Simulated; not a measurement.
# Pt4La4Ge4, a composed functional: a self-consistent calculation at fixed positions

Program: an electronic-structure code (development build), plane waves with its own PAW datasets. The cell is a known structure type with other elements put in, at an estimated volume. It was generated, and needn't be a real material.

## Input

Lengths are in Å, energies in eV and positions fractional. Keys for the starting density, mixing and convergence are left out.

```yaml
crystal:
  lattice:
    - [7.274488, 0.0, 0.0]
    - [0.0, 4.484847, 0.0]
    - [0.0, 0.0, 7.746213]
  atoms:
    - { symbol: Pt, position: [0.7073, 0.25, 0.5897] }
    - { symbol: Pt, position: [0.7927, 0.75, 0.0897] }
    - { symbol: Pt, position: [0.2073, 0.25, 0.9103] }
    - { symbol: Pt, position: [0.2927, 0.75, 0.4103] }
    - { symbol: La, position: [0.4948, 0.25, 0.1921] }
    - { symbol: La, position: [0.0052, 0.75, 0.6921] }
    - { symbol: La, position: [0.9948, 0.25, 0.3079] }
    - { symbol: La, position: [0.5052, 0.75, 0.8079] }
    - { symbol: Ge, position: [0.8219, 0.25, 0.9212] }
    - { symbol: Ge, position: [0.6781, 0.75, 0.4212] }
    - { symbol: Ge, position: [0.3219, 0.25, 0.5788] }
    - { symbol: Ge, position: [0.1781, 0.75, 0.0788] }
kpoints:
  mp_grid: { grid: [3, 4, 3], shift: [0.0, 0.5, 0.0] }
magnetization:
  spin_polarized: false
scf:
  occupations: { method: fermi_dirac }
  lower_state_search: "off"
hamiltonian:
  pseudopotentials: { kind: paw }
  xc:
    exchange: { pbe: { weight: 1.0, kappa: 0.493, mu: 0.1812 } }
    correlation: lda
basis:
  ecutwfc: 420
```

## Result

- Free energy: -92483.9689 eV per cell, -7706.9974 eV per atom (its zero depends on the PAW datasets)
- Energy extrapolated to zero smearing: -92483.8374 eV per cell
- Valence electrons: 172
- k-points at the start of the run: 8
- Spin: not polarised

Electrons near each atom are the smooth valence density's integral over a sphere (radii in Å: Pt 1.40, La 1.40, Ge 1.40). The spheres may overlap, only waves up to 11 Å⁻¹ are summed, and the values aren't ionic charges.

| Atom | Electrons |
|---|---|
| Pt 1 | 17.11 |
| Pt 2 | 17.11 |
| Pt 3 | 17.11 |
| Pt 4 | 17.11 |
| La 5 | 8.35 |
| La 6 | 8.35 |
| La 7 | 8.35 |
| La 8 | 8.35 |
| Ge 9 | 13.10 |
| Ge 10 | 13.10 |
| Ge 11 | 13.10 |
| Ge 12 | 13.10 |

Long-wave Fourier components of the smooth valence density, as the integral over the cell of the density times exp(-iG·r), in electrons:

| h k l | d, Å | Re | Im |
|---|---|---|---|
| 1 0 1 | 5.303 | 21.5 | 0.00 |
| 1 0 -1 | 5.303 | 21.5 | 0.00 |
| 0 1 1 | 3.881 | 27.7 | 0.00 |
| 0 1 -1 | 3.881 | -27.7 | 0.00 |
| 0 0 2 | 3.873 | 29.6 | 0.00 |
| 2 0 0 | 3.637 | -49.0 | 0.00 |
| 1 1 1 | 3.424 | -7.00 | 0.00 |
| 1 1 -1 | 3.424 | -7.00 | 0.00 |
| 1 -1 1 | 3.424 | 7.00 | 0.00 |
| 1 -1 -1 | 3.424 | 7.00 | 0.00 |
| 1 0 2 | 3.419 | 10.7 | 0.00 |
| 1 0 -2 | 3.419 | -10.7 | 0.00 |
| 2 0 1 | 3.292 | -1.28 | 0.00 |
| 2 0 -1 | 3.292 | 1.28 | 0.00 |

This state isn't known to be the ground state.
